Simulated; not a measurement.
# F6CdTi, a composed functional: a self-consistent calculation at fixed positions

Program: an electronic-structure code (development build), plane waves with its own PAW datasets. The cell is strained, with displaced atoms. It was generated, and needn't be a real material.

## Input

Lengths are in Å, energies in eV and positions fractional. Keys for the starting density, mixing and convergence are left out.

```yaml
crystal:
  lattice:
    - [5.47274, -0.01754, 0.06687]
    - [-2.75156, 4.757406, -0.031309]
    - [-2.682423, 1.593815, 4.56125]
  atoms:
    - { symbol: F, position: [0.451815, 0.987219, 0.208711] }
    - { symbol: F, position: [0.00187, 0.218653, 0.180167] }
    - { symbol: F, position: [0.746457, 0.626884, 0.190721] }
    - { symbol: F, position: [0.613918, 0.049873, 0.786866] }
    - { symbol: F, position: [0.961811, 0.809003, 0.826242] }
    - { symbol: F, position: [0.217738, 0.36794, 0.8129] }
    - { symbol: Cd, position: [0.022405, 0.024111, 0.018646] }
    - { symbol: Ti, position: [0.514442, 0.501521, 0.487449] }
kpoints:
  mp_grid: { grid: [4, 4, 4], shift: [0.5, 0.0, 0.5] }
magnetization:
  spin_polarized: false
scf:
  occupations: { method: fermi_dirac }
  lower_state_search: "off"
hamiltonian:
  pseudopotentials: { kind: paw }
  xc: { exchange: { b88: 0.41, pbe: 0.59 }, correlation: lda }
basis:
  ecutwfc: 420
```

## Result

- Free energy: -15745.4274 eV per cell, -1968.1784 eV per atom (its zero depends on the PAW datasets)
- Energy extrapolated to zero smearing: -15745.3068 eV per cell
- Valence electrons: 74
- k-points at the start of the run: 32
- Spin: not polarised

Electrons near each atom are the smooth valence density's integral over a sphere (radii in Å: F 0.96, Cd 1.40, Ti 1.40). The spheres may overlap, only waves up to 11 Å⁻¹ are summed, and the values aren't ionic charges.

| Atom | Electrons |
|---|---|
| F 1 | 6.65 |
| F 2 | 6.79 |
| F 3 | 6.69 |
| F 4 | 6.69 |
| F 5 | 6.79 |
| F 6 | 6.83 |
| Cd 7 | 20.71 |
| Ti 8 | 10.02 |

Long-wave Fourier components of the smooth valence density, as the integral over the cell of the density times exp(-iG·r), in electrons:

| h k l | d, Å | Re | Im |
|---|---|---|---|
| 0 0 1 | 4.593 | 20.8 | -2.73 |
| 1 0 0 | 4.503 | 9.92 | 2.38 |
| 0 1 0 | 4.488 | 14.5 | -4.25 |
| 1 -1 -1 | 4.465 | 12.0 | 2.84 |
| 1 -1 0 | 3.952 | 24.8 | 2.31 |
| 0 1 1 | 3.912 | 24.3 | -3.04 |
| 1 0 -1 | 3.858 | 22.3 | -2.97 |
| 1 0 1 | 2.814 | 25.6 | -0.67 |
| 0 1 -1 | 2.787 | 20.4 | -2.03 |
| 1 -1 -2 | 2.762 | 19.6 | -2.13 |
| 1 -2 -1 | 2.748 | 3.99 | -0.82 |
| 2 -1 -1 | 2.736 | 5.70 | -2.54 |
| 1 1 0 | 2.732 | 4.66 | -2.80 |
| 1 -1 1 | 2.406 | 5.29 | 0.48 |

This state isn't known to be the ground state.
